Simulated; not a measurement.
# Rb2O6N3, r2SCAN: a self-consistent calculation at fixed positions

Program: an electronic-structure code (development build), plane waves with its own PAW datasets. The cell is a crystal's, with a point defect. It was generated, and needn't be a real material.

## Input

Lengths are in Å, energies in eV and positions fractional. Keys for the starting density, mixing and convergence are left out.

```yaml
crystal:
  lattice:
    - [5.786041, 0.088374, -0.068648]
    - [0.080795, 5.389901, -0.033468]
    - [-0.058122, -0.030994, 5.077295]
  atoms:
    - { symbol: Rb, position: [0.942616, 0.525182, 0.594178] }
    - { symbol: Rb, position: [0.465049, 0.006012, 0.392634] }
    - { symbol: O, position: [0.034088, 0.980266, 0.289489] }
    - { symbol: O, position: [0.493301, 0.526362, 0.755779] }
    - { symbol: O, position: [0.20869, 0.009303, 0.874009] }
    - { symbol: O, position: [0.825278, 0.013363, 0.876909] }
    - { symbol: O, position: [0.693103, 0.496005, 0.123758] }
    - { symbol: O, position: [0.309199, 0.479213, 0.105987] }
    - { symbol: "N", position: [0.031109, 0.020948, 0.018627] }
    - { symbol: "N", position: [0.465433, 0.49057, 0.014143] }
    - { symbol: "N", position: [0.385919, 0.31869, 0.879755] }
kpoints:
  mp_grid: { grid: [3, 4, 4], shift: [0.5, 0.5, 0.0] }
magnetization:
  spin_polarized: false
scf:
  occupations: { method: fermi_dirac }
  lower_state_search: "off"
hamiltonian:
  pseudopotentials: { kind: paw }
  xc: r2scan
basis:
  ecutwfc: 500
```

## Result

- Free energy: -11099.9727 eV per cell, -1009.0884 eV per atom (its zero depends on the PAW datasets)
- Energy extrapolated to zero smearing: -11099.8944 eV per cell
- Valence electrons: 69
- k-points at the start of the run: 24
- Spin: not polarised

Electrons near each atom are the smooth valence density's integral over a sphere (radii in Å: Rb 1.40, O 0.95, N 1.02). The spheres may overlap, only waves up to 11 Å⁻¹ are summed, and the values aren't ionic charges.

| Atom | Electrons |
|---|---|
| Rb 1 | 7.47 |
| Rb 2 | 7.49 |
| O 3 | 5.73 |
| O 4 | 6.00 |
| O 5 | 5.94 |
| O 6 | 5.73 |
| O 7 | 5.75 |
| O 8 | 6.76 |
| N 9 | 5.90 |
| N 10 | 7.96 |
| N 11 | 5.84 |

Long-wave Fourier components of the smooth valence density, as its integral over the cell times exp(-iG·r), in electrons:

| h k l | d, Å | Re | Im |
|---|---|---|---|
| 1 0 0 | 5.783 | -3.57 | -5.18 |
| 0 1 0 | 5.388 | -1.48 | -3.97 |
| 0 0 1 | 5.076 | 15.3 | 2.22 |
| 1 1 0 | 4.003 | 11.7 | -0.23 |
| 1 -1 0 | 3.884 | 17.6 | -6.63 |
| 1 0 -1 | 3.859 | -3.56 | -3.20 |
| 1 0 1 | 3.772 | -3.91 | -4.73 |
| 0 1 -1 | 3.716 | -4.24 | -1.47 |
| 0 1 1 | 3.673 | -1.13 | -8.26 |
| 1 1 -1 | 3.181 | 17.5 | 4.29 |
| 1 1 1 | 3.106 | 13.4 | 3.22 |
| 1 -1 -1 | 3.095 | 19.9 | 0.21 |
| 1 -1 1 | 3.074 | 17.0 | 4.21 |
| 2 0 0 | 2.892 | 7.39 | 7.45 |

This state isn't known to be the ground state.
